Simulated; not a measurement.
# Be2Te2Cu, r2SCAN with spin-orbit coupling: a self-consistent calculation at fixed positions

Program: an electronic-structure code (development build), plane waves with its own PAW datasets. The cell is a crystal's, with a point defect. It was generated, and needn't be a real material.

## Input

Lengths are in Å, energies in eV and positions fractional. Keys for the starting density, mixing and convergence are left out.

```yaml
crystal:
  lattice:
    - [-2.919283, 5.865094, 2.929565]
    - [2.921232, -0.002203, 2.935919]
    - [2.920699, 2.93409, -0.00167]
  atoms:
    - { symbol: Be, position: [0.993339, 0.975221, 0.997556] }
    - { symbol: Be, position: [0.484555, 0.496696, 0.086843] }
    - { symbol: Te, position: [0.11495, 0.363979, 0.355287] }
    - { symbol: Te, position: [0.590499, 0.867396, 0.358537] }
    - { symbol: Cu, position: [0.876943, 0.575205, 0.715382], spin: 1, spin_axis: [-0.40678, 0.81725, 0.40821] }
kpoints:
  mp_grid: { grid: [3, 5, 5], shift: [0.0, 0.0, 0.5] }
magnetization:
  noncollinear: true
  spin_orbit: true
scf:
  occupations: { method: fermi_dirac }
hamiltonian:
  pseudopotentials: { kind: paw_fr }
  xc: r2scan
basis:
  ecutwfc: 500
```

## Result

- Free energy: -20782.0423 eV per cell, -4156.4085 eV per atom (its zero depends on the PAW datasets)
- Energy extrapolated to zero smearing: -20782.0195 eV per cell
- Valence electrons: 55
- k-points at the start of the run: 75
- Spin: spinor wavefunctions, with every site's spin moment under 0.01 μB

Electrons near each atom are the smooth valence density's integral over a sphere (radii in Å: Be 1.31, Te 1.40, Cu 1.40). The spheres may overlap, only waves up to 11 Å⁻¹ are summed, and the values aren't ionic charges.

| Atom | Electrons |
|---|---|
| Be 1 | 1.94 |
| Be 2 | 1.75 |
| Te 3 | 14.35 |
| Te 4 | 14.20 |
| Cu 5 | 18.64 |

Long-wave Fourier components of the smooth valence density, as its integral over the cell times exp(-iG·r), in electrons:

| h k l | d, Å | Re | Im |
|---|---|---|---|
| 1 0 0 | 6.761 | 11.5 | 10.7 |
| 0 1 0 | 3.540 | -13.7 | 7.03 |
| 1 0 1 | 3.539 | -13.3 | 10.3 |
| 0 1 1 | 3.525 | -4.27 | -14.6 |
| 1 -1 0 | 3.385 | -5.19 | 6.02 |
| 0 0 1 | 3.385 | -14.9 | -1.54 |
| 1 1 1 | 3.382 | 18.3 | 4.90 |
| 2 0 0 | 3.381 | 7.41 | -4.09 |
| 1 1 0 | 2.935 | -30.9 | -7.78 |
| 2 0 1 | 2.934 | -30.1 | 4.13 |
| 1 -1 -1 | 2.921 | -24.8 | -4.85 |
| 2 1 1 | 2.690 | 14.3 | -5.63 |
| 2 -1 0 | 2.687 | 8.35 | -14.0 |
| 1 0 -1 | 2.687 | 8.79 | -11.9 |

This state isn't known to be the ground state.
